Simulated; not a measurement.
# F8Cs2Sb2, r2SCAN: a self-consistent calculation at fixed positions

Program: an electronic-structure code (development build), plane waves with its own PAW datasets. The cell is a slab in vacuum. It was generated, and needn't be a real material.

## Input

Lengths are in Å, energies in eV and positions fractional. Keys for the starting density, mixing and convergence are left out.

```yaml
crystal:
  lattice:
    - [6.723027, 0.0, 0.0]
    - [-0.031512, 4.941688, 0.0]
    - [0.0, 0.0, 23.64276489]
  atoms:
    - { symbol: F, position: [0.453622, 0.957577, 0.39981445] }
    - { symbol: F, position: [0.061601, 0.449058, 0.59786213] }
    - { symbol: Cs, position: [0.985574, 0.773227, 0.42678908] }
    - { symbol: Cs, position: [0.54424, 0.301, 0.57428294] }
    - { symbol: F, position: [0.321104, 0.398302, 0.45510179] }
    - { symbol: F, position: [0.230207, 0.861637, 0.53955373] }
    - { symbol: Sb, position: [0.434896, 0.295816, 0.37973816] }
    - { symbol: Sb, position: [0.098039, 0.803659, 0.59675371] }
    - { symbol: F, position: [0.684402, 0.305254, 0.44832563] }
    - { symbol: F, position: [0.828479, 0.782751, 0.54839072] }
    - { symbol: F, position: [0.196212, 0.287632, 0.35951802] }
    - { symbol: F, position: [0.365284, 0.826614, 0.64048198] }
kpoints:
  mp_grid: { grid: [3, 4, 1], shift: [0.0, 0.5, 0.0] }
magnetization:
  spin_polarized: false
scf:
  occupations: { method: cold, width: 0.133 }
  lower_state_search: "off"
hamiltonian:
  pseudopotentials: { kind: paw }
  xc: r2scan
efield:
  axis: 3
  dipole_correction: true
basis:
  ecutwfc: 500
```

## Result

- Free energy: -30852.2669 eV per cell, -2571.0222 eV per atom (its zero depends on the PAW datasets)
- Energy extrapolated to zero smearing: -30852.2669 eV per cell
- Valence electrons: 104
- k-points at the start of the run: 6
- Spin: not polarised

Electrons near each atom are the smooth valence density's integral over a sphere (radii in Å: F 0.96, Cs 1.40, Sb 1.40). The spheres may overlap, only waves up to 11 Å⁻¹ are summed, and the values aren't ionic charges.

| Atom | Electrons |
|---|---|
| F 1 | 6.87 |
| F 2 | 6.85 |
| Cs 3 | 6.68 |
| Cs 4 | 6.68 |
| F 5 | 6.74 |
| F 6 | 6.98 |
| Sb 7 | 14.51 |
| Sb 8 | 14.61 |
| F 9 | 6.69 |
| F 10 | 6.72 |
| F 11 | 6.95 |
| F 12 | 6.73 |

Long-wave Fourier components of the smooth valence density, as the integral over the cell of the density times exp(-iG·r), in electrons:

| h k l | d, Å | Re | Im |
|---|---|---|---|
| 0 0 1 | 23.643 | -85.7 | -1.98 |
| 0 0 2 | 11.821 | 40.7 | 1.43 |
| 0 0 3 | 7.881 | 7.66 | 2.00 |
| 1 0 0 | 6.723 | -5.23 | -26.3 |
| 1 0 1 | 6.466 | 2.61 | 32.0 |
| 1 0 -1 | 6.466 | 3.11 | 5.76 |
| 0 0 4 | 5.911 | -37.7 | -6.10 |
| 1 0 2 | 5.844 | 1.80 | -23.1 |
| 1 0 -2 | 5.844 | 2.83 | 20.0 |
| 1 0 3 | 5.115 | -3.74 | 7.82 |
| 1 0 -3 | 5.115 | -8.37 | -36.9 |
| 0 1 0 | 4.942 | -0.75 | 0.48 |
| 0 1 1 | 4.837 | -21.4 | 1.65 |
| 0 1 -1 | 4.837 | 23.3 | -5.22 |

This state isn't known to be the ground state.
